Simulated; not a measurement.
# Pd12As4, r2SCAN: a self-consistent calculation at fixed positions

Program: an electronic-structure code (development build), plane waves with its own PAW datasets. The cell is a known structure type with other elements put in, then strained and with its atoms displaced. It was generated, and needn't be a real material.

## Input

Lengths are in Å, energies in eV and positions fractional. Keys for the starting density, mixing and convergence are left out.

```yaml
crystal:
  lattice:
    - [6.027881, 0.050902, 0.100698]
    - [0.063468, 7.539002, 0.038339]
    - [0.087122, 0.026603, 5.006949]
  atoms:
    - { symbol: Pd, position: [0.027867, 0.241752, 0.87251] }
    - { symbol: Pd, position: [0.468555, 0.75608, 0.379633] }
    - { symbol: Pd, position: [0.52586, 0.257755, 0.623452] }
    - { symbol: Pd, position: [0.958415, 0.764803, 0.114185] }
    - { symbol: As, position: [0.866339, 0.240943, 0.443285] }
    - { symbol: As, position: [0.600299, 0.722328, 0.932539] }
    - { symbol: As, position: [0.371724, 0.233393, 0.030729] }
    - { symbol: As, position: [0.118473, 0.75132, 0.56434] }
    - { symbol: Pd, position: [0.167281, 0.044108, 0.338932] }
    - { symbol: Pd, position: [0.318507, 0.929834, 0.85197] }
    - { symbol: Pd, position: [0.670497, 0.424608, 0.167616] }
    - { symbol: Pd, position: [0.832484, 0.561139, 0.635879] }
    - { symbol: Pd, position: [0.833666, 0.938456, 0.660605] }
    - { symbol: Pd, position: [0.6591, 0.059502, 0.150416] }
    - { symbol: Pd, position: [0.322169, 0.560094, 0.81625] }
    - { symbol: Pd, position: [0.177565, 0.424218, 0.325076] }
kpoints:
  mp_grid: { grid: [3, 3, 4], shift: [0.5, 0.5, 0.5] }
magnetization:
  spin_polarized: false
scf:
  occupations: { method: fermi_dirac }
  lower_state_search: "off"
hamiltonian:
  pseudopotentials: { kind: paw }
  xc: r2scan
basis:
  ecutwfc: 500
```

## Result

- Free energy: -103289.7408 eV per cell, -6455.6088 eV per atom (its zero depends on the PAW datasets)
- Energy extrapolated to zero smearing: -103289.6419 eV per cell
- Valence electrons: 276
- k-points at the start of the run: 18
- Spin: not polarised

Electrons near each atom are the smooth valence density's integral over a sphere (radii in Å: Pd 1.40, As 1.40). The spheres may overlap, only waves up to 11 Å⁻¹ are summed, and the values aren't ionic charges.

| Atom | Electrons |
|---|---|
| Pd 1 | 17.58 |
| Pd 2 | 17.59 |
| Pd 3 | 17.74 |
| Pd 4 | 17.47 |
| As 5 | 15.14 |
| As 6 | 15.06 |
| As 7 | 15.28 |
| As 8 | 15.27 |
| Pd 9 | 17.67 |
| Pd 10 | 17.70 |
| Pd 11 | 17.63 |
| Pd 12 | 17.66 |
| Pd 13 | 17.68 |
| Pd 14 | 17.65 |
| Pd 15 | 17.78 |
| Pd 16 | 17.55 |

Long-wave Fourier components of the smooth valence density, as the integral over the cell of the density times exp(-iG·r), in electrons:

| h k l | d, Å | Re | Im |
|---|---|---|---|
| 0 1 0 | 7.538 | 3.67 | -0.25 |
| 1 0 0 | 6.025 | -0.60 | -2.01 |
| 0 0 1 | 5.005 | -0.81 | 2.88 |
| 1 1 0 | 4.745 | 6.65 | -1.14 |
| 1 -1 0 | 4.668 | 2.01 | -3.13 |
| 0 1 1 | 4.189 | -9.64 | -5.10 |
| 0 1 -1 | 4.150 | 18.0 | 1.13 |
| 1 0 1 | 3.916 | -17.1 | -2.88 |
| 1 0 -1 | 3.787 | -23.4 | -3.89 |
| 0 2 0 | 3.769 | -23.2 | 3.03 |
| 1 1 1 | 3.502 | -19.8 | 1.37 |
| 1 -1 1 | 3.449 | 14.1 | 2.25 |
| 1 1 -1 | 3.388 | -14.7 | -3.58 |
| 1 -1 -1 | 3.380 | 17.2 | -2.33 |

This state isn't known to be the ground state.
